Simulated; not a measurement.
# In4Sr2As4, a composed functional: a self-consistent calculation at fixed positions

Program: an electronic-structure code (development build), plane waves with its own PAW datasets. The cell matches entry 7707646 of the Crystallography Open Database, at 1.043 times its volume per atom.

## Input

Lengths are in Å, energies in eV and positions fractional. Keys for the starting density, mixing and convergence are left out.

```yaml
crystal:
  lattice:
    - [2.140744, 3.707876, 0.0]
    - [-2.140744, 3.707876, 0.0]
    - [0.0, 0.0, 18.364304]
  atoms:
    - { symbol: In, position: [0.33333, 0.33334, 0.1736] }
    - { symbol: In, position: [0.66667, 0.66666, 0.6736] }
    - { symbol: In, position: [0.33333, 0.33334, 0.3264] }
    - { symbol: In, position: [0.66667, 0.66666, 0.8264] }
    - { symbol: Sr, position: [0.0, 0.0, 0.0] }
    - { symbol: Sr, position: [0.0, 0.0, 0.5] }
    - { symbol: As, position: [0.33333, 0.33334, 0.60916] }
    - { symbol: As, position: [0.66667, 0.66666, 0.10916] }
    - { symbol: As, position: [0.33333, 0.33334, 0.89084] }
    - { symbol: As, position: [0.66667, 0.66666, 0.39084] }
kpoints:
  mp_grid: { grid: [5, 5, 1], shift: [0.0, 0.0, 0.0] }
magnetization:
  spin_polarized: false
scf:
  occupations: { method: fermi_dirac }
  lower_state_search: "off"
hamiltonian:
  pseudopotentials: { kind: paw }
  xc: { exchange: r2scan, correlation: pbesol }
basis:
  ecutwfc: 500
```

## Result

- Free energy: -49096.3459 eV per cell, -4909.6346 eV per atom (its zero depends on the PAW datasets)
- Energy extrapolated to zero smearing: -49096.3431 eV per cell
- Valence electrons: 132
- k-points at the start of the run: 5
- Spin: not polarised

Electrons near each atom are the smooth valence density's integral over a sphere (radii in Å: In 1.40, Sr 1.40, As 1.40). The spheres may overlap, only waves up to 11 Å⁻¹ are summed, and the values aren't ionic charges.

| Atom | Electrons |
|---|---|
| In 1 | 11.40 |
| In 2 | 11.40 |
| In 3 | 11.40 |
| In 4 | 11.40 |
| Sr 5 | 8.01 |
| Sr 6 | 8.01 |
| As 7 | 14.18 |
| As 8 | 14.18 |
| As 9 | 14.18 |
| As 10 | 14.18 |

Long-wave Fourier components of the smooth valence density, as its integral over the cell times exp(-iG·r), in electrons:

| h k l | d, Å | Re | Im |
|---|---|---|---|
| 0 0 2 | 9.182 | 1.41 | 0.00 |
| 0 0 4 | 4.591 | -46.1 | 0.00 |
| 1 1 0 | 3.708 | -29.4 | 0.00 |
| 0 1 0 | 3.708 | -29.4 | 0.00 |
| 1 0 0 | 3.708 | -29.4 | 0.00 |
| 1 1 1 | 3.635 | 1.93 | 0.00 |
| 1 1 -1 | 3.635 | -1.93 | 0.00 |
| 0 1 1 | 3.635 | -1.93 | 0.00 |
| 0 1 -1 | 3.635 | 1.93 | 0.00 |
| 1 0 1 | 3.635 | -1.93 | 0.00 |
| 1 0 -1 | 3.635 | 1.93 | 0.00 |
| 1 1 2 | 3.438 | 16.0 | 0.00 |
| 1 1 -2 | 3.438 | 16.0 | 0.00 |
| 0 1 2 | 3.438 | 16.0 | 0.00 |

This state isn't known to be the ground state.
